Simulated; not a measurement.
# Tl3PS3, BLYP: a self-consistent calculation at fixed positions

Program: an electronic-structure code (development build), plane waves with its own PAW datasets. The cell is a known structure type with other elements put in, then strained and with its atoms displaced. It was generated, and needn't be a real material.

## Input

Lengths are in Å, energies in eV and positions fractional. Keys for the starting density, mixing and convergence are left out.

```yaml
crystal:
  lattice:
    - [5.972981, -0.034094, -0.043079]
    - [-1.666139, 5.781886, 0.055032]
    - [-1.65939, -2.123274, 5.355859]
  atoms:
    - { symbol: Tl, position: [0.002242, 0.961283, 0.569837] }
    - { symbol: Tl, position: [0.591197, 0.9586, 0.956638] }
    - { symbol: Tl, position: [0.966107, 0.588509, 0.983356] }
    - { symbol: P, position: [0.439955, 0.4408, 0.442798] }
    - { symbol: S, position: [0.416077, 0.445399, 0.055067] }
    - { symbol: S, position: [0.109431, 0.451481, 0.483855] }
    - { symbol: S, position: [0.408619, 0.08302, 0.425675] }
kpoints:
  mp_grid: { grid: [4, 4, 4], shift: [0.5, 0.0, 0.5] }
magnetization:
  spin_polarized: false
scf:
  occupations: { method: fermi_dirac, width: 0.0125 }
  lower_state_search: "off"
hamiltonian:
  pseudopotentials: { kind: paw }
  xc: blyp
basis:
  ecutwfc: 420
```

## Result

- Free energy: -37897.6812 eV per cell, -5413.9545 eV per atom (its zero depends on the PAW datasets)
- Energy extrapolated to zero smearing: -37897.6812 eV per cell
- Valence electrons: 62
- k-points at the start of the run: 32
- Spin: not polarised

Electrons near each atom are the smooth valence density's integral over a sphere (radii in Å: Tl 1.40, P 1.39, S 1.32). The spheres may overlap, only waves up to 11 Å⁻¹ are summed, and the values aren't ionic charges.

| Atom | Electrons |
|---|---|
| Tl 1 | 11.21 |
| Tl 2 | 11.15 |
| Tl 3 | 11.18 |
| P 4 | 4.88 |
| S 5 | 5.24 |
| S 6 | 5.41 |
| S 7 | 5.43 |

Long-wave Fourier components of the smooth valence density, as its integral over the cell times exp(-iG·r), in electrons:

| h k l | d, Å | Re | Im |
|---|---|---|---|
| 0 1 0 | 5.377 | 3.06 | 4.02 |
| 0 0 1 | 5.359 | 3.07 | 2.85 |
| 1 0 0 | 5.298 | 4.06 | -1.46 |
| 1 -1 0 | 4.800 | -0.93 | -1.48 |
| 1 0 -1 | 4.789 | -4.00 | 4.57 |
| 0 1 -1 | 4.759 | -3.84 | 1.48 |
| 1 -1 -1 | 3.612 | -13.1 | 2.19 |
| 1 1 -1 | 3.541 | -15.1 | 2.34 |
| 1 -1 1 | 3.540 | -14.9 | 2.75 |
| 0 1 1 | 3.250 | -9.49 | 11.1 |
| 1 1 0 | 3.210 | -9.24 | 10.9 |
| 1 0 1 | 3.206 | -9.17 | 12.5 |
| 1 -2 0 | 2.882 | 1.25 | 5.09 |
| 1 0 -2 | 2.872 | 4.88 | 8.01 |

This state isn't known to be the ground state.
